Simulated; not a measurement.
# InNa2, a composed functional: a self-consistent calculation at fixed positions

Program: an electronic-structure code (development build), plane waves with its own PAW datasets. The cell is a crystal's, with a point defect. It was generated, and needn't be a real material.

## Input

Lengths are in Å, energies in eV and positions fractional. Keys for the starting density, mixing and convergence are left out.

```yaml
crystal:
  lattice:
    - [0.002928, 3.72859, 3.800052]
    - [3.685006, 0.057198, 3.745782]
    - [3.749029, 3.738344, -0.006825]
  atoms:
    - { symbol: In, position: [0.26491, 0.2222, 0.249801] }
    - { symbol: Na, position: [0.492441, 0.495302, 0.505676] }
    - { symbol: Na, position: [0.746324, 0.731763, 0.758428] }
kpoints:
  mp_grid: { grid: [4, 4, 4], shift: [0.5, 0.0, 0.5] }
magnetization:
  spin_polarized: false
scf:
  occupations: { method: fermi_dirac, width: 0.0792 }
  lower_state_search: "off"
hamiltonian:
  pseudopotentials: { kind: paw }
  xc: { exchange: { rpbe: 0.11, rpw86: 0.89 }, correlation: lda }
basis:
  ecutwfc: 420
```

## Result

- Free energy: -8710.1023 eV per cell, -2903.3674 eV per atom (its zero depends on the PAW datasets)
- Energy extrapolated to zero smearing: -8710.0820 eV per cell
- Valence electrons: 31
- k-points at the start of the run: 32
- Spin: not polarised

Electrons near each atom are the smooth valence density's integral over a sphere (radii in Å: In 1.40, Na 1.40). The spheres may overlap, only waves up to 11 Å⁻¹ are summed, and the values aren't ionic charges.

| Atom | Electrons |
|---|---|
| In 1 | 11.39 |
| Na 2 | 8.32 |
| Na 3 | 8.23 |

Long-wave Fourier components of the smooth valence density, as its integral over the cell times exp(-iG·r), in electrons:

| h k l | d, Å | Re | Im |
|---|---|---|---|
| 0 0 1 | 4.340 | -7.08 | -2.03 |
| 1 1 1 | 4.330 | -7.65 | 1.96 |
| 1 0 0 | 4.324 | -8.57 | -2.59 |
| 0 1 0 | 4.242 | -6.61 | -2.33 |
| 1 1 0 | 3.776 | -8.88 | -1.16 |
| 0 1 1 | 3.715 | -8.71 | -2.04 |
| 1 0 1 | 3.704 | -8.80 | 1.12 |
| 1 0 -1 | 2.670 | 19.3 | 0.37 |
| 2 1 1 | 2.661 | 19.3 | 1.16 |
| 1 1 2 | 2.647 | 19.2 | 0.79 |
| 0 1 -1 | 2.627 | 19.0 | 2.60 |
| 1 2 1 | 2.627 | 18.8 | 3.37 |
| 1 -1 0 | 2.599 | 18.8 | -2.20 |
| 2 1 0 | 2.284 | -4.76 | -0.83 |

This state isn't known to be the ground state.
